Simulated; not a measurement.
# Ni2Pr2, revPBE: a self-consistent calculation at fixed positions

Program: an electronic-structure code (development build), plane waves with its own PAW datasets. The cell matches entry 1534001 of the Crystallography Open Database, at 1.016 times its volume per atom.

## Input

Lengths are in Å, energies in eV and positions fractional. Keys for the starting density, mixing and convergence are left out.

```yaml
crystal:
  lattice:
    - [1.92575144, 5.30012725, 0.0]
    - [1.92575144, -5.30012725, 0.0]
    - [0.0, 0.0, -4.39272616]
  atoms:
    - { symbol: Ni, position: [0.0724, 0.9276, 0.25] }
    - { symbol: Ni, position: [0.9276, 0.0724, 0.75] }
    - { symbol: Pr, position: [0.36178, 0.63822, 0.25] }
    - { symbol: Pr, position: [0.63822, 0.36178, 0.75] }
kpoints:
  mp_grid: { grid: [5, 5, 4], shift: [0.5, 0.5, 0.5] }
magnetization:
  spin_polarized: false
scf:
  occupations: { method: fermi_dirac, width: 0.0121 }
  lower_state_search: "off"
hamiltonian:
  pseudopotentials: { kind: paw }
  xc: revpbe
basis:
  ecutwfc: 420
```

## Result

- Free energy: -25569.7637 eV per cell, -6392.4409 eV per atom (its zero depends on the PAW datasets)
- Energy extrapolated to zero smearing: -25569.7575 eV per cell
- Valence electrons: 62
- k-points at the start of the run: 18
- Spin: not polarised

Electrons near each atom are the smooth valence density's integral over a sphere (radii in Å: Ni 1.38, Pr 1.40). The spheres may overlap, only waves up to 11 Å⁻¹ are summed, and the values aren't ionic charges.

| Atom | Electrons |
|---|---|
| Ni 1 | 17.55 |
| Ni 2 | 17.55 |
| Pr 3 | 10.43 |
| Pr 4 | 10.43 |

Long-wave Fourier components of the smooth valence density, as its integral over the cell times exp(-iG·r), in electrons:

| h k l | d, Å | Re | Im |
|---|---|---|---|
| 1 -1 0 | 5.300 | 16.9 | 0.00 |
| 0 1 0 | 3.620 | 17.4 | 0.00 |
| 1 0 0 | 3.620 | 17.4 | 0.00 |
| 1 -1 1 | 3.382 | -9.86 | 0.00 |
| 1 -1 -1 | 3.382 | 9.86 | 0.00 |
| 0 1 1 | 2.794 | 19.2 | 0.00 |
| 0 1 -1 | 2.794 | -19.2 | 0.00 |
| 1 0 1 | 2.794 | -19.2 | 0.00 |
| 1 0 -1 | 2.794 | 19.2 | 0.00 |
| 2 -2 0 | 2.650 | -15.1 | 0.00 |
| 1 -2 0 | 2.604 | 12.8 | 0.00 |
| 2 -1 0 | 2.604 | 12.8 | 0.00 |
| 2 -2 1 | 2.269 | -24.4 | 0.00 |
| 2 -2 -1 | 2.269 | 24.4 | 0.00 |

This state isn't known to be the ground state.
